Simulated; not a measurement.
# B8Ir6Sc2, a composed functional: a self-consistent calculation at fixed positions

Program: an electronic-structure code (development build), plane waves with its own PAW datasets. The cell is strained, with displaced atoms. It was generated, and needn't be a real material.

## Input

Lengths are in Å, energies in eV and positions fractional. Keys for the starting density, mixing and convergence are left out.

```yaml
crystal:
  lattice:
    - [7.285634, -0.152414, 0.04533]
    - [-3.774811, 6.932853, -0.004396]
    - [0.020595, 0.009584, 3.540373]
  atoms:
    - { symbol: B, position: [0.406417, 0.468112, 0.237782] }
    - { symbol: B, position: [0.949961, 0.414489, 0.763482] }
    - { symbol: B, position: [0.544038, 0.958705, 0.236451] }
    - { symbol: B, position: [0.613029, 0.556134, 0.743857] }
    - { symbol: B, position: [0.047051, 0.584477, 0.229428] }
    - { symbol: B, position: [0.44384, 0.050482, 0.738675] }
    - { symbol: Ir, position: [0.073947, 0.328381, 0.286033] }
    - { symbol: Ir, position: [0.748705, 0.087102, 0.772241] }
    - { symbol: Ir, position: [0.686494, 0.749602, 0.247726] }
    - { symbol: Ir, position: [0.911573, 0.65789, 0.759967] }
    - { symbol: Ir, position: [0.241828, 0.919465, 0.243199] }
    - { symbol: Ir, position: [0.322181, 0.253686, 0.76376] }
    - { symbol: Sc, position: [0.662903, 0.326251, 0.250338] }
    - { symbol: Sc, position: [0.33558, 0.662783, 0.750112] }
    - { symbol: B, position: [0.992968, 0.992985, 0.006233] }
    - { symbol: B, position: [0.003475, 0.008819, 0.502826] }
kpoints:
  mp_grid: { grid: [3, 3, 5], shift: [0.0, 0.0, 0.5] }
magnetization:
  spin_polarized: false
scf:
  occupations: { method: methfessel_paxton, width: 0.0194 }
  lower_state_search: "off"
hamiltonian:
  pseudopotentials: { kind: paw }
  xc: { exchange: r2scan, correlation: pbesol }
basis:
  ecutwfc: 500
```

## Result

- Free energy: -77324.6510 eV per cell, -4832.7907 eV per atom (its zero depends on the PAW datasets)
- Energy extrapolated to zero smearing: -77324.6509 eV per cell
- Valence electrons: 148
- k-points at the start of the run: 23
- Spin: not polarised

Electrons near each atom are the smooth valence density's integral over a sphere (radii in Å: B 1.15, Ir 1.40, Sc 1.40). The spheres may overlap, only waves up to 11 Å⁻¹ are summed, and the values aren't ionic charges.

| Atom | Electrons |
|---|---|
| B 1 | 3.11 |
| B 2 | 3.21 |
| B 3 | 3.14 |
| B 4 | 3.37 |
| B 5 | 3.12 |
| B 6 | 3.17 |
| Ir 7 | 16.46 |
| Ir 8 | 16.42 |
| Ir 9 | 16.39 |
| Ir 10 | 16.64 |
| Ir 11 | 16.40 |
| Ir 12 | 16.30 |
| Sc 13 | 9.78 |
| Sc 14 | 9.72 |
| B 15 | 3.14 |
| B 16 | 3.10 |

Long-wave Fourier components of the smooth valence density, as its integral over the cell times exp(-iG·r), in electrons:

| h k l | d, Å | Re | Im |
|---|---|---|---|
| 0 1 0 | 6.852 | 1.57 | -1.37 |
| 1 -1 0 | 6.540 | 3.49 | -1.09 |
| 1 0 0 | 6.325 | 5.55 | 1.67 |
| 1 -2 0 | 3.942 | -16.6 | -2.20 |
| 1 1 0 | 3.801 | -15.3 | -0.68 |
| 2 -1 0 | 3.640 | -12.3 | -0.38 |
| 0 0 1 | 3.540 | 1.86 | 0.10 |
| 0 2 0 | 3.426 | -18.9 | -2.05 |
| 2 -2 0 | 3.270 | -16.1 | -0.98 |
| 2 0 0 | 3.163 | -21.5 | 0.64 |
| 0 1 1 | 3.153 | 5.90 | -0.27 |
| 0 1 -1 | 3.138 | -1.69 | 3.35 |
| 1 -1 1 | 3.124 | 1.32 | -2.91 |
| 1 0 1 | 3.107 | -4.17 | 0.58 |

This state isn't known to be the ground state.
